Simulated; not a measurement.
# Nd4Bi2, r2SCAN: a self-consistent calculation at fixed positions

Program: an electronic-structure code (development build), plane waves with its own PAW datasets. The cell is a known structure type with other elements put in, at an estimated volume. It was generated, and needn't be a real material.

## Input

Lengths are in Å, energies in eV and positions fractional. Keys for the starting density, mixing and convergence are left out.

```yaml
crystal:
  lattice:
    - [5.583448, 0.0, 0.0]
    - [-2.791724, 4.83541, 0.0]
    - [0.0, 0.0, 6.945289]
  atoms:
    - { symbol: Nd, position: [0.3333, 0.6667, 0.75] }
    - { symbol: Nd, position: [0.6666, 0.3333, 0.25] }
    - { symbol: Bi, position: [0.3333, 0.6667, 0.25] }
    - { symbol: Bi, position: [0.6666, 0.3333, 0.75] }
    - { symbol: Nd, position: [0.0, 0.0, 0.0] }
    - { symbol: Nd, position: [0.0, 0.0, 0.5] }
kpoints:
  mp_grid: { grid: [4, 4, 3], shift: [0.0, 0.0, 0.0] }
magnetization:
  spin_polarized: false
scf:
  occupations: { method: fermi_dirac }
hamiltonian:
  pseudopotentials: { kind: paw }
  xc: r2scan
basis:
  ecutwfc: 500
```

## Result

- Free energy: -54196.1552 eV per cell, -9032.6925 eV per atom (its zero depends on the PAW datasets)
- Energy extrapolated to zero smearing: -54195.5199 eV per cell
- Valence electrons: 86
- k-points at the start of the run: 26 (the crystal's symmetry wasn't imposed)
- Spin: not polarised

Electrons near each atom are the smooth valence density's integral over a sphere (radii in Å: Nd 1.40, Bi 1.40). The spheres may overlap, only waves up to 11 Å⁻¹ are summed, and the values aren't ionic charges.

| Atom | Electrons |
|---|---|
| Nd 1 | 11.58 |
| Nd 2 | 11.58 |
| Bi 3 | 13.00 |
| Bi 4 | 13.00 |
| Nd 5 | 11.58 |
| Nd 6 | 11.58 |

Long-wave Fourier components of the smooth valence density, as its integral over the cell times exp(-iG·r), in electrons:

| h k l | d, Å | Re | Im |
|---|---|---|---|
| 0 1 0 | 4.835 | -1.39 | 0.00 |
| 1 0 0 | 4.835 | -1.40 | -0.01 |
| 1 -1 0 | 4.835 | -1.40 | -0.01 |
| 0 1 1 | 3.968 | 2.59 | -0.01 |
| 0 1 -1 | 3.968 | -2.59 | -0.01 |
| 1 0 1 | 3.968 | -2.59 | 0.01 |
| 1 0 -1 | 3.968 | 2.59 | 0.01 |
| 1 -1 1 | 3.968 | 2.59 | -0.01 |
| 1 -1 -1 | 3.968 | -2.59 | -0.01 |
| 0 0 2 | 3.473 | -18.7 | 0.00 |
| 0 1 2 | 2.821 | 25.3 | 0.01 |
| 0 1 -2 | 2.821 | 25.3 | -0.01 |
| 1 0 2 | 2.821 | 25.3 | 0.02 |
| 1 0 -2 | 2.821 | 25.3 | -0.01 |

This state isn't known to be the ground state.
